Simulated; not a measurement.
# Li4O4Mn2, r2SCAN: a self-consistent calculation at fixed positions

Program: an electronic-structure code (development build), plane waves with its own PAW datasets. The cell is a known structure type with other elements put in, at an estimated volume. It was generated, and needn't be a real material.

## Input

Lengths are in Å, energies in eV and positions fractional. Keys for the starting density, mixing and convergence are left out.

```yaml
crystal:
  lattice:
    - [3.67136225, 2.87112647, 0.0]
    - [-3.67136225, 2.87112647, 0.0]
    - [1.83568112, 1.43556273, -4.71226639]
  atoms:
    - { symbol: Li, position: [0.2187, 0.5, 0.5626] }
    - { symbol: Li, position: [0.7187, 0.0, 0.5626] }
    - { symbol: Li, position: [0.2813, 0.0, 0.4374] }
    - { symbol: Li, position: [0.7813, 0.5, 0.4374] }
    - { symbol: O, position: [0.3927, 0.25, 0.7146] }
    - { symbol: O, position: [0.8927, 0.75, 0.7146] }
    - { symbol: O, position: [0.1073, 0.25, 0.2854] }
    - { symbol: O, position: [0.6073, 0.75, 0.2854] }
    - { symbol: Mn, position: [0.0, 0.0, 0.0] }
    - { symbol: Mn, position: [0.5, 0.5, 0.0] }
kpoints:
  mp_grid: { grid: [5, 4, 4], shift: [0.0, 0.5, 0.5] }
magnetization:
  spin_polarized: true
scf:
  occupations: { method: fermi_dirac }
hamiltonian:
  pseudopotentials: { kind: paw }
  xc: r2scan
basis:
  ecutwfc: 500
```

## Result

- Free energy: -10911.6490 eV per cell, -1091.1649 eV per atom (its zero depends on the PAW datasets)
- Energy extrapolated to zero smearing: -10911.5920 eV per cell
- Valence electrons: 66
- k-points at the start of the run: 40
- Spin: collinear
- Total spin moment of the cell: about 7.3 μB

Electrons near each atom are the smooth valence density's integral over a sphere (radii in Å: Li 1.40, O 0.95, Mn 1.40). The spheres may overlap, only waves up to 11 Å⁻¹ are summed, and the values aren't ionic charges. The spin moments are the program's own, from other spheres that don't overlap.

| Atom | Electrons | Spin moment, μB |
|---|---|---|
| Li 1 | 3.87 | 0.00 |
| Li 2 | 3.87 | 0.00 |
| Li 3 | 3.87 | 0.00 |
| Li 4 | 3.87 | 0.00 |
| O 5 | 5.79 | 0.04 |
| O 6 | 5.79 | 0.04 |
| O 7 | 5.79 | 0.04 |
| O 8 | 5.79 | 0.04 |
| Mn 9 | 14.84 | 3.16 |
| Mn 10 | 14.84 | 3.16 |

Long-wave Fourier components of the smooth valence density, as its integral over the cell times exp(-iG·r), in electrons:

| h k l | d, Å | Re | Im |
|---|---|---|---|
| 0 0 1 | 4.712 | 11.7 | 0.00 |
| 1 -1 0 | 3.421 | 32.6 | 0.00 |
| 1 -1 1 | 3.421 | 32.6 | 0.00 |
| 1 1 0 | 2.747 | 7.53 | 0.00 |
| 1 1 1 | 2.747 | 7.53 | 0.00 |
| 1 -1 2 | 2.387 | 7.58 | 0.00 |
| 1 -1 -1 | 2.387 | 7.58 | 0.00 |
| 0 0 2 | 2.356 | 8.98 | 0.00 |
| 2 0 1 | 2.262 | 9.10 | 0.00 |
| 0 2 0 | 2.262 | 9.10 | 0.00 |
| 1 1 2 | 2.119 | 31.6 | 0.00 |
| 1 1 -1 | 2.119 | 31.6 | 0.00 |
| 2 0 0 | 2.039 | 12.5 | 0.00 |
| 2 0 2 | 2.039 | 12.5 | 0.00 |

This state isn't known to be the ground state.
